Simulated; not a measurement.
# S2Mo, PBE +U: a self-consistent calculation at fixed positions

Program: an electronic-structure code (development build), plane waves with its own PAW datasets. The cell is a known structure type with other elements put in, then strained and with its atoms displaced. It was generated, and needn't be a real material.

## Input

Lengths are in Å, energies in eV and positions fractional. Keys for the starting density, mixing and convergence are left out.

```yaml
crystal:
  lattice:
    - [3.342054, -0.007519, 0.004846]
    - [1.677569, -2.900435, 0.028058]
    - [-0.021589, 0.13128, -14.83586]
  atoms:
    - { symbol: S, position: [0.130624, 0.572241, 0.621612] }
    - { symbol: S, position: [0.213885, 0.517386, 0.390103] }
    - { symbol: Mo, position: [0.861561, 0.201137, 0.506803], spin: 2.0 }
kpoints:
  mp_grid: { grid: [6, 6, 2], shift: [0.5, 0.0, 0.5] }
magnetization:
  spin_polarized: true
scf:
  occupations: { method: fermi_dirac, width: 0.0848 }
hamiltonian:
  pseudopotentials: { kind: paw }
  xc: pbe
  hubbard:
    sites: [{ species: Mo, l: d, u_eff: 0.87 }]
    projectors: all-electron-ortho-atomic
basis:
  ecutwfc: 420
```

## Result

- Free energy: -6760.8451 eV per cell, -2253.6150 eV per atom (its zero depends on the PAW datasets)
- Energy extrapolated to zero smearing: -6760.8450 eV per cell
- Valence electrons: 26
- k-points at the start of the run: 36
- Spin: collinear, with every site's spin moment under 0.01 μB

Electrons near each atom are the smooth valence density's integral over a sphere (radii in Å: S 1.32, Mo 1.40). The spheres may overlap, only waves up to 11 Å⁻¹ are summed, and the values aren't ionic charges.

| Atom | Electrons |
|---|---|
| S 1 | 5.22 |
| S 2 | 5.19 |
| Mo 3 | 12.38 |

Eigenvalues of the Hubbard occupation matrices (spin up; spin down):

- Mo 3 4d: 0.45 0.45 0.51 0.53 0.57; 0.45 0.45 0.51 0.53 0.57

Long-wave Fourier components of the smooth valence density, as its integral over the cell times exp(-iG·r), in electrons:

| h k l | d, Å | Re | Im |
|---|---|---|---|
| 0 0 1 | 14.834 | -22.2 | 0.90 |
| 0 0 2 | 7.417 | 13.6 | -1.15 |
| 0 0 3 | 4.945 | -5.82 | 0.84 |
| 0 0 4 | 3.708 | 2.43 | -0.58 |
| 0 0 5 | 2.967 | -2.92 | 0.77 |
| 1 1 0 | 2.900 | 5.81 | 1.92 |
| 0 1 0 | 2.896 | -2.37 | -5.68 |
| 1 0 0 | 2.889 | 6.92 | 1.49 |
| 1 1 -1 | 2.853 | -5.99 | -0.65 |
| 0 1 -1 | 2.852 | 1.41 | 5.81 |
| 1 1 1 | 2.840 | -5.87 | -0.66 |
| 1 0 1 | 2.839 | -6.68 | -1.54 |
| 0 1 1 | 2.833 | 0.88 | 6.00 |
| 1 0 -1 | 2.833 | -5.67 | -3.45 |

This state isn't known to be the ground state.
